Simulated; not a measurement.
# Ir4Ni4Cs2, a composed functional: a self-consistent calculation at fixed positions

Program: an electronic-structure code (development build), plane waves with its own PAW datasets. The cell is a known structure type with other elements put in, at an estimated volume. It was generated, and needn't be a real material.

## Input

Lengths are in Å, energies in eV and positions fractional. Keys for the starting density, mixing and convergence are left out.

```yaml
crystal:
  lattice:
    - [0.0, 5.072243, 3.154587]
    - [0.0, -5.072243, 3.154587]
    - [5.941661, 0.0, -3.154587]
  atoms:
    - { symbol: Ir, position: [0.74763, 0.49763, 0.99526] }
    - { symbol: Ir, position: [0.00237, 0.75237, 0.50474] }
    - { symbol: Ir, position: [0.25237, 0.50237, 0.00474] }
    - { symbol: Ir, position: [0.99763, 0.24763, 0.49526] }
    - { symbol: Ni, position: [0.696, 0.804, 0.25] }
    - { symbol: Ni, position: [0.054, 0.446, 0.25] }
    - { symbol: Ni, position: [0.304, 0.196, 0.75] }
    - { symbol: Ni, position: [0.946, 0.554, 0.75] }
    - { symbol: Cs, position: [0.375, 0.125, 0.25] }
    - { symbol: Cs, position: [0.625, 0.875, 0.75] }
kpoints:
  mp_grid: { grid: [2, 2, 2], shift: [0, 0, 0] }
magnetization:
  spin_polarized: false
scf:
  occupations: { method: cold, width: 0.0818 }
hamiltonian:
  pseudopotentials: { kind: paw }
  xc: { preset: r2scan0, exx: 0.301 }
basis:
  ecutwfc: 500
```

## Result

The hybrid ran on the mesh above. Its free energy and density were then corrected to a 4×4×3 mesh, by adding the change that an r2SCAN run showed between the two meshes.

- Free energy: -82504.1143 eV per cell, -8250.4114 eV per atom (its zero depends on the PAW datasets)
- Valence electrons: 158
- k-points at the start of the run: 5
- Spin: not polarised

Electrons near each atom are the smooth valence density's integral over a sphere (radii in Å: Ir 1.40, Ni 1.38, Cs 1.40). The spheres may overlap, only waves up to 11 Å⁻¹ are summed, and the values aren't ionic charges.

| Atom | Electrons |
|---|---|
| Ir 1 | 16.17 |
| Ir 2 | 16.17 |
| Ir 3 | 16.17 |
| Ir 4 | 16.17 |
| Ni 5 | 18.36 |
| Ni 6 | 18.36 |
| Ni 7 | 18.36 |
| Ni 8 | 18.36 |
| Cs 9 | 6.74 |
| Cs 10 | 6.74 |

Long-wave Fourier components of the smooth valence density, as its integral over the cell times exp(-iG·r), in electrons:

| h k l | d, Å | Re | Im |
|---|---|---|---|
| 0 1 0 | 4.884 | -38.6 | 0.00 |
| 0 1 -1 | 4.884 | -38.6 | 0.00 |
| 1 0 0 | 4.884 | 38.6 | 0.00 |
| 1 0 -1 | 4.884 | -38.6 | 0.00 |
| 1 -1 1 | 3.858 | 30.4 | 0.00 |
| 1 -1 -1 | 3.858 | -30.4 | 0.00 |
| 0 1 1 | 3.185 | -9.51 | 0.00 |
| 0 1 -2 | 3.185 | -9.51 | 0.00 |
| 1 0 1 | 3.185 | -9.51 | 0.00 |
| 1 0 -2 | 3.185 | 9.51 | 0.00 |
| 0 0 2 | 2.971 | -20.7 | 0.00 |
| 1 -2 0 | 2.891 | 21.9 | 0.00 |
| 1 -2 1 | 2.891 | -21.9 | 0.00 |
| 2 -1 0 | 2.891 | -21.9 | 0.00 |

This state isn't known to be the ground state.
